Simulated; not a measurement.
# Sb3Na4, a composed functional: a self-consistent calculation at fixed positions

Program: an electronic-structure code (development build), plane waves with its own PAW datasets. The cell is a known structure type with other elements put in, then strained and with its atoms displaced. It was generated, and needn't be a real material.

## Input

Lengths are in Å, energies in eV and positions fractional. Keys for the starting density, mixing and convergence are left out.

```yaml
crystal:
  lattice:
    - [4.023845, -0.007565, -0.092298]
    - [-2.018474, 3.507577, 0.105591]
    - [-2.311773, 1.393077, 13.159289]
  atoms:
    - { symbol: Sb, position: [0.3516, 0.568267, 0.290959] }
    - { symbol: Sb, position: [0.576006, 0.472503, 0.718677] }
    - { symbol: Na, position: [0.168474, 0.85119, 0.454398] }
    - { symbol: Na, position: [0.84408, 0.16585, 0.569781] }
    - { symbol: Sb, position: [0.048309, 0.017483, 0.007458] }
    - { symbol: Na, position: [0.263964, 0.707273, 0.847518] }
    - { symbol: Na, position: [0.719882, 0.276428, 0.15041] }
kpoints:
  mp_grid: { grid: [3, 3, 1], shift: [0, 0, 0] }
magnetization:
  spin_polarized: false
scf:
  occupations: { method: fermi_dirac }
hamiltonian:
  pseudopotentials: { kind: paw }
  xc: { exchange: pbe, correlation: pbe, exx: { coeff: 0.094 } }
basis:
  ecutwfc: 420
```

## Result

The hybrid ran on the mesh above. Its free energy and density were then corrected to a 5×5×2 mesh, by adding the change that a PBE run showed between the two meshes.

- Free energy: -25401.9889 eV per cell, -3628.8556 eV per atom (its zero depends on the PAW datasets)
- Valence electrons: 81
- k-points at the start of the run: 5
- Spin: not polarised

Electrons near each atom are the smooth valence density's integral over a sphere (radii in Å: Sb 1.40, Na 1.40). The spheres may overlap, only waves up to 11 Å⁻¹ are summed, and the values aren't ionic charges.

| Atom | Electrons |
|---|---|
| Sb 1 | 12.98 |
| Sb 2 | 13.04 |
| Na 3 | 8.32 |
| Na 4 | 8.36 |
| Sb 5 | 12.98 |
| Na 6 | 8.44 |
| Na 7 | 8.47 |

Long-wave Fourier components of the smooth valence density, as its integral over the cell times exp(-iG·r), in electrons:

| h k l | d, Å | Re | Im |
|---|---|---|---|
| 0 0 1 | 13.078 | 1.84 | 0.84 |
| 0 0 2 | 6.539 | -3.82 | -1.73 |
| 0 0 3 | 4.359 | 4.32 | -1.62 |
| 1 -1 -1 | 3.495 | -1.28 | -7.66 |
| 0 1 0 | 3.478 | -4.34 | 0.78 |
| 0 1 1 | 3.468 | 3.80 | -3.51 |
| 1 0 0 | 3.463 | 0.10 | -6.77 |
| 1 0 -1 | 3.443 | 9.93 | 0.92 |
| 1 -1 0 | 3.404 | 0.58 | 1.71 |
| 1 -1 -2 | 3.349 | 4.03 | -4.01 |
| 0 0 4 | 3.269 | 11.2 | -3.87 |
| 0 1 -1 | 3.264 | 6.24 | -0.30 |
| 1 0 1 | 3.259 | -0.41 | -3.14 |
| 0 1 2 | 3.239 | 9.04 | -4.80 |

This state isn't known to be the ground state.
